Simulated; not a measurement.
# Tl2Pd6K4, a composed functional: a self-consistent calculation at fixed positions

Program: an electronic-structure code (development build), plane waves with its own PAW datasets. The cell is a known structure type with other elements put in, then strained and with its atoms displaced. It was generated, and needn't be a real material.

## Input

Lengths are in Å, energies in eV and positions fractional. Keys for the starting density, mixing and convergence are left out.

```yaml
crystal:
  lattice:
    - [5.266161, 0.010497, -0.002382]
    - [0.012503, 6.354624, -0.027525]
    - [-0.003806, -0.036929, 8.553505]
  atoms:
    - { symbol: Tl, position: [0.239363, 0.487053, 0.560147] }
    - { symbol: Tl, position: [0.726782, 0.525198, 0.383925] }
    - { symbol: Pd, position: [0.278819, 0.178649, 0.773268] }
    - { symbol: Pd, position: [0.216337, 0.797363, 0.788211] }
    - { symbol: Pd, position: [0.719431, 0.82964, 0.185849] }
    - { symbol: Pd, position: [0.687167, 0.209874, 0.223263] }
    - { symbol: Pd, position: [0.999093, 0.999474, 0.994116] }
    - { symbol: Pd, position: [0.51018, 0.976791, 0.982317] }
    - { symbol: K, position: [0.244031, 0.963985, 0.386735] }
    - { symbol: K, position: [0.784967, 0.956302, 0.641795] }
    - { symbol: K, position: [0.279105, 0.50237, 0.088079] }
    - { symbol: K, position: [0.823, 0.465356, 0.85468] }
kpoints:
  mp_grid: { grid: [4, 3, 2], shift: [0.0, 0.5, 0.5] }
magnetization:
  spin_polarized: false
scf:
  occupations: { method: fermi_dirac }
  lower_state_search: "off"
hamiltonian:
  pseudopotentials: { kind: paw }
  xc: { exchange: rpbe, correlation: none }
basis:
  ecutwfc: 420
```

## Result

- Free energy: -70212.0136 eV per cell, -5851.0011 eV per atom (its zero depends on the PAW datasets)
- Energy extrapolated to zero smearing: -70211.8735 eV per cell
- Valence electrons: 170
- k-points at the start of the run: 12
- Spin: not polarised

Electrons near each atom are the smooth valence density's integral over a sphere (radii in Å: Tl 1.40, Pd 1.40, K 1.40). The spheres may overlap, only waves up to 11 Å⁻¹ are summed, and the values aren't ionic charges.

| Atom | Electrons |
|---|---|
| Tl 1 | 11.38 |
| Tl 2 | 11.51 |
| Pd 3 | 17.44 |
| Pd 4 | 17.51 |
| Pd 5 | 17.67 |
| Pd 6 | 17.45 |
| Pd 7 | 17.45 |
| Pd 8 | 17.61 |
| K 9 | 7.89 |
| K 10 | 7.95 |
| K 11 | 7.90 |
| K 12 | 7.91 |

Long-wave Fourier components of the smooth valence density, as its integral over the cell times exp(-iG·r), in electrons:

| h k l | d, Å | Re | Im |
|---|---|---|---|
| 0 0 1 | 8.553 | 30.7 | 3.09 |
| 0 1 0 | 6.354 | 33.7 | 4.85 |
| 1 0 0 | 5.266 | -5.57 | -0.71 |
| 0 1 -1 | 5.122 | 34.3 | -1.82 |
| 0 1 1 | 5.080 | 32.3 | 7.56 |
| 1 0 -1 | 4.486 | -48.7 | -8.27 |
| 1 0 1 | 4.483 | 45.8 | 16.8 |
| 0 0 2 | 4.277 | -13.2 | 3.32 |
| 1 1 0 | 4.063 | -2.07 | 7.02 |
| 1 -1 0 | 4.047 | -1.93 | -4.15 |
| 1 1 -1 | 3.679 | -8.40 | 4.74 |
| 1 -1 1 | 3.665 | 6.91 | 4.41 |
| 1 1 1 | 3.661 | 5.66 | -1.21 |
| 1 -1 -1 | 3.651 | -13.5 | 4.72 |

This state isn't known to be the ground state.
